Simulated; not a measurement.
# Cr4O8V2, a composed functional: a self-consistent calculation at fixed positions

Program: an electronic-structure code (development build), plane waves with its own PAW datasets. The cell is a known structure type with other elements put in, at an estimated volume. It was generated, and needn't be a real material.

## Input

Lengths are in Å, energies in eV and positions fractional. Keys for the starting density, mixing and convergence are left out.

```yaml
crystal:
  lattice:
    - [0.0, 4.23436802, 4.23436802]
    - [4.23436802, 0.0, 4.23436802]
    - [4.23436802, 4.23436802, 0.0]
  atoms:
    - { symbol: Cr, position: [0.625, 0.625, 0.625] }
    - { symbol: Cr, position: [0.125, 0.625, 0.625] }
    - { symbol: Cr, position: [0.625, 0.625, 0.125] }
    - { symbol: Cr, position: [0.625, 0.125, 0.625] }
    - { symbol: O, position: [0.38, 0.38, 0.38] }
    - { symbol: O, position: [0.39, 0.87, 0.87] }
    - { symbol: O, position: [0.38, 0.38, 0.86] }
    - { symbol: O, position: [0.87, 0.39, 0.87] }
    - { symbol: O, position: [0.86, 0.38, 0.38] }
    - { symbol: O, position: [0.87, 0.87, 0.87] }
    - { symbol: O, position: [0.38, 0.86, 0.38] }
    - { symbol: O, position: [0.87, 0.87, 0.39] }
    - { symbol: V, position: [0.0, 0.0, 0.0] }
    - { symbol: V, position: [0.25, 0.25, 0.25] }
kpoints:
  mp_grid: { grid: [4, 4, 4], shift: [0.0, 0.0, 0.0] }
magnetization:
  spin_polarized: false
scf:
  occupations: { method: fermi_dirac }
  lower_state_search: "off"
hamiltonian:
  pseudopotentials: { kind: paw }
  xc: { exchange: r2scan, correlation: pbesol }
basis:
  ecutwfc: 500
```

## Result

- Free energy: -23949.6334 eV per cell, -1710.6881 eV per atom (its zero depends on the PAW datasets)
- Energy extrapolated to zero smearing: -23949.2983 eV per cell
- Valence electrons: 130
- k-points at the start of the run: 8
- Spin: not polarised

Electrons near each atom are the smooth valence density's integral over a sphere (radii in Å: Cr 1.40, O 0.95, V 1.40). The spheres may overlap, only waves up to 11 Å⁻¹ are summed, and the values aren't ionic charges.

| Atom | Electrons |
|---|---|
| Cr 1 | 13.64 |
| Cr 2 | 13.64 |
| Cr 3 | 13.64 |
| Cr 4 | 13.64 |
| O 5 | 5.77 |
| O 6 | 5.77 |
| O 7 | 5.77 |
| O 8 | 5.77 |
| O 9 | 5.77 |
| O 10 | 5.77 |
| O 11 | 5.77 |
| O 12 | 5.77 |
| V 13 | 12.87 |
| V 14 | 12.87 |

Long-wave Fourier components of the smooth valence density, as its integral over the cell times exp(-iG·r), in electrons:

| h k l | d, Å | Re | Im |
|---|---|---|---|
| 0 0 1 | 4.889 | -7.45 | 7.45 |
| 0 1 0 | 4.889 | -7.45 | 7.45 |
| 1 0 0 | 4.889 | -7.45 | 7.45 |
| 1 1 1 | 4.889 | -7.45 | -7.45 |
| 0 1 -1 | 2.994 | 16.6 | 0.00 |
| 1 0 -1 | 2.994 | 16.6 | 0.00 |
| 1 1 2 | 2.994 | 16.6 | 0.00 |
| 1 2 1 | 2.994 | 16.6 | 0.00 |
| 1 -1 0 | 2.994 | 16.6 | 0.00 |
| 2 1 1 | 2.994 | 16.6 | 0.00 |
| 1 1 -1 | 2.553 | 18.8 | -18.8 |
| 1 2 0 | 2.553 | 18.8 | 18.8 |
| 2 1 0 | 2.553 | 18.8 | 18.8 |
| 2 2 1 | 2.553 | 18.8 | -18.8 |

This state isn't known to be the ground state.
